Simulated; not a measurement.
# Bi8Ti4, r2SCAN with spin-orbit coupling: a self-consistent calculation at fixed positions

Program: an electronic-structure code (development build), plane waves with its own PAW datasets. The cell is strained, with displaced atoms. It was generated, and needn't be a real material.

## Input

Lengths are in Å, energies in eV and positions fractional. Keys for the starting density, mixing and convergence are left out.

```yaml
crystal:
  lattice:
    - [-5.820568, -0.024119, 0.007964]
    - [2.896824, 0.119376, 9.812544]
    - [2.931861, 5.021776, 0.052824]
  atoms:
    - { symbol: Bi, position: [0.073842, 0.12779, 0.306287] }
    - { symbol: Bi, position: [0.230838, 0.416871, 0.213966] }
    - { symbol: Bi, position: [0.961997, 0.875939, 0.736784] }
    - { symbol: Bi, position: [0.851136, 0.594843, 0.772177] }
    - { symbol: Bi, position: [0.424358, 0.248504, 0.929424] }
    - { symbol: Bi, position: [0.78982, 0.252832, 0.595426] }
    - { symbol: Bi, position: [0.508096, 0.733425, 0.085459] }
    - { symbol: Bi, position: [0.116734, 0.749916, 0.3488] }
    - { symbol: Ti, position: [0.44307, 0.981861, 0.27706] }
    - { symbol: Ti, position: [0.764152, 0.525041, 0.236553] }
    - { symbol: Ti, position: [0.426615, 0.939272, 0.717229] }
    - { symbol: Ti, position: [0.304426, 0.483849, 0.780712] }
kpoints:
  mp_grid: { grid: [4, 2, 4], shift: [0.5, 0.5, 0.0] }
magnetization:
  noncollinear: true
  spin_orbit: true
scf:
  occupations: { method: fermi_dirac }
hamiltonian:
  pseudopotentials: { kind: paw_fr }
  xc: r2scan
basis:
  ecutwfc: 500
```

## Result

- Free energy: -109030.5386 eV per cell, -9085.8782 eV per atom (its zero depends on the PAW datasets)
- Energy extrapolated to zero smearing: -109030.4243 eV per cell
- Valence electrons: 168
- k-points at the start of the run: 16
- Spin: spinor wavefunctions, with every site's spin moment under 0.01 μB

Electrons near each atom are the smooth valence density's integral over a sphere (radii in Å: Bi 1.40, Ti 1.40). The spheres may overlap, only waves up to 11 Å⁻¹ are summed, and the values aren't ionic charges.

| Atom | Electrons |
|---|---|
| Bi 1 | 12.96 |
| Bi 2 | 13.06 |
| Bi 3 | 13.10 |
| Bi 4 | 13.07 |
| Bi 5 | 13.01 |
| Bi 6 | 12.92 |
| Bi 7 | 13.13 |
| Bi 8 | 13.21 |
| Ti 9 | 10.81 |
| Ti 10 | 11.05 |
| Ti 11 | 10.97 |
| Ti 12 | 10.97 |

Long-wave Fourier components of the smooth valence density, as the integral over the cell of the density times exp(-iG·r), in electrons:

| h k l | d, Å | Re | Im |
|---|---|---|---|
| 0 1 0 | 9.815 | -6.29 | 6.73 |
| 0 0 1 | 5.009 | 2.41 | -3.23 |
| 0 2 0 | 4.907 | -0.80 | 4.96 |
| 1 -1 -1 | 4.902 | 7.63 | 5.35 |
| 1 0 -1 | 4.882 | -8.57 | -7.57 |
| 1 0 0 | 4.874 | -0.81 | -13.0 |
| 1 -1 0 | 4.842 | -1.38 | -11.9 |
| 0 1 1 | 4.502 | -14.5 | 3.74 |
| 0 1 -1 | 4.422 | -12.3 | 2.01 |
| 1 -2 -1 | 4.015 | -3.33 | -0.45 |
| 1 1 0 | 4.006 | -8.54 | -3.32 |
| 1 1 -1 | 3.982 | 5.03 | 1.41 |
| 1 -2 0 | 3.954 | -21.2 | 3.21 |
| 0 2 1 | 3.545 | -12.6 | -0.22 |

This state isn't known to be the ground state.
